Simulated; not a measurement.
# CuSmO2, PBE: a self-consistent calculation at fixed positions

Program: an electronic-structure code (development build), plane waves with its own PAW datasets. The cell is strained, with displaced atoms. It was generated, and needn't be a real material.

## Input

Lengths are in Å, energies in eV and positions fractional. Keys for the starting density, mixing and convergence are left out.

```yaml
crystal:
  lattice:
    - [1.904972, 3.383662, -0.00992]
    - [-1.663346, 3.244158, -0.112285]
    - [0.078692, -2.319025, 5.801495]
  atoms:
    - { symbol: Cu, position: [0.020139, 0.979519, 0.993744] }
    - { symbol: Sm, position: [0.487372, 0.485781, 0.493691] }
    - { symbol: O, position: [0.110155, 0.098716, 0.321321] }
    - { symbol: O, position: [0.861782, 0.924463, 0.680704] }
kpoints:
  mp_grid: { grid: [6, 6, 3], shift: [0.0, 0.5, 0.5] }
magnetization:
  spin_polarized: false
scf:
  occupations: { method: fermi_dirac }
  lower_state_search: "off"
hamiltonian:
  pseudopotentials: { kind: paw }
  xc: pbe
basis:
  ecutwfc: 420
```

## Result

- Free energy: -16003.8616 eV per cell, -4000.9654 eV per atom (its zero depends on the PAW datasets)
- Energy extrapolated to zero smearing: -16003.5049 eV per cell
- Valence electrons: 47
- k-points at the start of the run: 54
- Spin: not polarised

Electrons near each atom are the smooth valence density's integral over a sphere (radii in Å: Cu 1.40, Sm 1.40, O 0.95). The spheres may overlap, only waves up to 11 Å⁻¹ are summed, and the values aren't ionic charges.

| Atom | Electrons |
|---|---|
| Cu 1 | 18.87 |
| Sm 2 | 13.77 |
| O 3 | 5.67 |
| O 4 | 5.69 |

Long-wave Fourier components of the smooth valence density, as its integral over the cell times exp(-iG·r), in electrons:

| h k l | d, Å | Re | Im |
|---|---|---|---|
| 0 0 1 | 5.750 | -0.41 | 0.20 |
| 1 1 -1 | 3.270 | 13.1 | -1.60 |
| 1 0 0 | 3.201 | 12.3 | -2.03 |
| 1 1 0 | 3.045 | 25.5 | 1.54 |
| 1 0 -1 | 2.998 | 26.0 | -1.76 |
| 0 1 0 | 2.955 | 13.4 | 0.52 |
| 0 1 -1 | 2.927 | 23.6 | 1.63 |
| 0 0 2 | 2.875 | 17.1 | 1.87 |
| 1 1 -2 | 2.676 | 13.9 | -0.57 |
| 1 0 1 | 2.631 | 13.4 | -0.92 |
| 0 1 1 | 2.406 | 13.2 | 3.54 |
| 0 1 -2 | 2.361 | -0.80 | 1.01 |
| 1 1 1 | 2.339 | -0.90 | -0.90 |
| 1 0 -2 | 2.323 | -1.30 | -3.31 |

This state isn't known to be the ground state.
